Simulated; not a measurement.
# CoO3Sr, r2SCAN: a self-consistent calculation at fixed positions

Program: an electronic-structure code (development build), plane waves with its own PAW datasets. The cell is a known structure type with other elements put in, at an estimated volume. It was generated, and needn't be a real material.

## Input

Lengths are in Å, energies in eV and positions fractional. Keys for the starting density, mixing and convergence are left out.

```yaml
crystal:
  lattice:
    - [3.78326277, 0.0, 0.0]
    - [0.0, 3.78326277, 0.0]
    - [0.0, 0.0, 3.78326277]
  atoms:
    - { symbol: Co, position: [0.0, 0.0, 0.0], spin: 5.0 }
    - { symbol: O, position: [0.5, 0.0, 0.0] }
    - { symbol: O, position: [0.0, 0.5, 0.0] }
    - { symbol: O, position: [0.0, 0.0, 0.5] }
    - { symbol: Sr, position: [0.5, 0.5, 0.5] }
kpoints:
  mp_grid: { grid: [5, 5, 5], shift: [0.5, 0.5, 0.5] }
magnetization:
  spin_polarized: true
scf:
  occupations: { method: fermi_dirac }
hamiltonian:
  pseudopotentials: { kind: paw }
  xc: r2scan
basis:
  ecutwfc: 500
```

## Result

- Free energy: -10394.4060 eV per cell, -2078.8812 eV per atom (its zero depends on the PAW datasets)
- Energy extrapolated to zero smearing: -10394.3538 eV per cell
- Valence electrons: 45
- k-points at the start of the run: 63 (the crystal's symmetry wasn't imposed)
- Spin: collinear
- Total spin moment of the cell: about 2.9 μB

Electrons near each atom are the smooth valence density's integral over a sphere (radii in Å: Co 1.39, O 0.95, Sr 1.40). The spheres may overlap, only waves up to 11 Å⁻¹ are summed, and the values aren't ionic charges. The spin moments are the program's own, from other spheres that don't overlap.

| Atom | Electrons | Spin moment, μB |
|---|---|---|
| Co 1 | 17.84 | 2.17 |
| O 2 | 5.71 | 0.17 |
| O 3 | 5.71 | 0.17 |
| O 4 | 5.71 | 0.17 |
| Sr 5 | 8.09 | 0.01 |

Long-wave Fourier components of the smooth valence density, as its integral over the cell times exp(-iG·r), in electrons:

| h k l | d, Å | Re | Im |
|---|---|---|---|
| 0 0 1 | 3.783 | 12.7 | 0.00 |
| 0 1 0 | 3.783 | 12.7 | 0.00 |
| 1 0 0 | 3.783 | 12.7 | 0.00 |
| 0 1 1 | 2.675 | 11.4 | 0.00 |
| 0 1 -1 | 2.675 | 11.4 | 0.00 |
| 1 0 1 | 2.675 | 11.4 | 0.00 |
| 1 0 -1 | 2.675 | 11.4 | 0.00 |
| 1 1 0 | 2.675 | 11.4 | 0.00 |
| 1 -1 0 | 2.675 | 11.4 | 0.00 |
| 1 1 1 | 2.184 | -2.85 | 0.00 |
| 1 1 -1 | 2.184 | -2.86 | 0.00 |
| 1 -1 1 | 2.184 | -2.86 | 0.00 |
| 1 -1 -1 | 2.184 | -2.86 | 0.00 |
| 0 0 2 | 1.892 | 19.3 | 0.00 |

This state isn't known to be the ground state.
